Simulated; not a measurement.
# Pd3Cd3Pr3, r2SCAN: a self-consistent calculation at fixed positions

Program: an electronic-structure code (development build), plane waves with its own PAW datasets. The cell matches entry 1527551 of the Crystallography Open Database, at 1.008 times its volume per atom.

## Input

Lengths are in Å, energies in eV and positions fractional. Keys for the starting density, mixing and convergence are left out.

```yaml
crystal:
  lattice:
    - [7.68241, 0.0, 0.0]
    - [-3.841205, 6.653165, 0.0]
    - [0.0, 0.0, 4.039732]
  atoms:
    - { symbol: Pd, position: [0.3333, 0.6667, 0.0] }
    - { symbol: Pd, position: [0.6667, 0.3333, 0.0] }
    - { symbol: Cd, position: [0.25, 0.0, 0.0] }
    - { symbol: Cd, position: [0.75, 0.75, 0.0] }
    - { symbol: Cd, position: [0.0, 0.25, 0.0] }
    - { symbol: Pd, position: [0.0, 0.0, 0.5] }
    - { symbol: Pr, position: [0.59, 0.0, 0.5] }
    - { symbol: Pr, position: [0.41, 0.41, 0.5] }
    - { symbol: Pr, position: [0.0, 0.59, 0.5] }
kpoints:
  mp_grid: { grid: [3, 3, 5], shift: [0.0, 0.0, 0.5] }
magnetization:
  spin_polarized: false
scf:
  occupations: { method: fermi_dirac }
hamiltonian:
  pseudopotentials: { kind: paw }
  xc: r2scan
basis:
  ecutwfc: 500
```

## Result

- Free energy: -66609.9407 eV per cell, -7401.1045 eV per atom (its zero depends on the PAW datasets)
- Energy extrapolated to zero smearing: -66609.4262 eV per cell
- Valence electrons: 153
- k-points at the start of the run: 23 (the crystal's symmetry wasn't imposed)
- Spin: not polarised

Electrons near each atom are the smooth valence density's integral over a sphere (radii in Å: Pd 1.40, Cd 1.40, Pr 1.40). The spheres may overlap, only waves up to 11 Å⁻¹ are summed, and the values aren't ionic charges.

| Atom | Electrons |
|---|---|
| Pd 1 | 17.36 |
| Pd 2 | 17.36 |
| Cd 3 | 18.86 |
| Cd 4 | 18.86 |
| Cd 5 | 18.86 |
| Pd 6 | 17.37 |
| Pr 7 | 10.37 |
| Pr 8 | 10.37 |
| Pr 9 | 10.37 |

Long-wave Fourier components of the smooth valence density, as its integral over the cell times exp(-iG·r), in electrons:

| h k l | d, Å | Re | Im |
|---|---|---|---|
| 0 1 0 | 6.653 | 11.0 | 0.00 |
| 1 0 0 | 6.653 | 11.0 | 0.00 |
| 1 -1 0 | 6.653 | 10.9 | 0.00 |
| 0 0 1 | 4.040 | 38.2 | 0.00 |
| 1 1 0 | 3.841 | 16.3 | -16.3 |
| 1 -2 0 | 3.841 | 16.3 | -16.3 |
| 2 -1 0 | 3.841 | 16.3 | 16.3 |
| 0 1 1 | 3.453 | -6.66 | 0.00 |
| 0 1 -1 | 3.453 | -6.66 | 0.00 |
| 1 0 1 | 3.453 | -6.66 | 0.00 |
| 1 0 -1 | 3.453 | -6.66 | 0.00 |
| 1 -1 1 | 3.453 | -6.67 | 0.00 |
| 1 -1 -1 | 3.453 | -6.67 | 0.00 |
| 0 2 0 | 3.327 | -2.60 | 0.00 |

This state isn't known to be the ground state.
